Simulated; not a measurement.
# Au2Sr2Sb2, PBE: a self-consistent calculation at fixed positions

Program: an electronic-structure code (development build), plane waves with its own PAW datasets. The cell matches entry 1510286 of the Crystallography Open Database, at 1.040 times its volume per atom.

## Input

Lengths are in Å, energies in eV and positions fractional. Keys for the starting density, mixing and convergence are left out.

```yaml
crystal:
  lattice:
    - [2.366973, 4.099717, 0.0]
    - [-2.366973, 4.099717, 0.0]
    - [0.0, 0.0, 8.8113]
  atoms:
    - { symbol: Au, position: [0.0, 0.0, 0.0] }
    - { symbol: Au, position: [0.0, 0.0, 0.5] }
    - { symbol: Sr, position: [0.3333, 0.3334, 0.25] }
    - { symbol: Sr, position: [0.6666, 0.6667, 0.75] }
    - { symbol: Sb, position: [0.3333, 0.3334, 0.75] }
    - { symbol: Sb, position: [0.6666, 0.6667, 0.25] }
kpoints:
  mp_grid: { grid: [5, 5, 2], shift: [0.0, 0.0, 0.0] }
magnetization:
  spin_polarized: false
scf:
  occupations: { method: fermi_dirac, width: 0.0367 }
  lower_state_search: "off"
hamiltonian:
  pseudopotentials: { kind: paw }
  xc: pbe
basis:
  ecutwfc: 420
```

## Result

- Free energy: -46354.2925 eV per cell, -7725.7154 eV per atom (its zero depends on the PAW datasets)
- Energy extrapolated to zero smearing: -46354.2815 eV per cell
- Valence electrons: 88
- k-points at the start of the run: 18
- Spin: not polarised

Electrons near each atom are the smooth valence density's integral over a sphere (radii in Å: Au 1.40, Sr 1.40, Sb 1.40). The spheres may overlap, only waves up to 11 Å⁻¹ are summed, and the values aren't ionic charges.

| Atom | Electrons |
|---|---|
| Au 1 | 17.65 |
| Au 2 | 17.65 |
| Sr 3 | 8.31 |
| Sr 4 | 8.31 |
| Sb 5 | 13.26 |
| Sb 6 | 13.26 |

Long-wave Fourier components of the smooth valence density, as its integral over the cell times exp(-iG·r), in electrons:

| h k l | d, Å | Re | Im |
|---|---|---|---|
| 0 0 2 | 4.406 | -6.23 | 0.00 |
| 0 1 0 | 4.100 | 11.9 | 0.01 |
| 1 0 0 | 4.100 | 11.9 | -0.01 |
| 1 1 0 | 4.100 | 11.9 | 0.00 |
| 0 1 1 | 3.717 | 8.08 | 0.00 |
| 0 1 -1 | 3.717 | -8.08 | 0.00 |
| 1 0 1 | 3.717 | 8.08 | 0.00 |
| 1 0 -1 | 3.717 | -8.08 | 0.00 |
| 1 1 1 | 3.717 | -8.08 | 0.00 |
| 1 1 -1 | 3.717 | 8.08 | 0.00 |
| 0 1 2 | 3.001 | 37.0 | 0.00 |
| 0 1 -2 | 3.001 | 37.0 | 0.00 |
| 1 0 2 | 3.001 | 37.0 | 0.00 |
| 1 0 -2 | 3.001 | 37.0 | 0.00 |

This state isn't known to be the ground state.
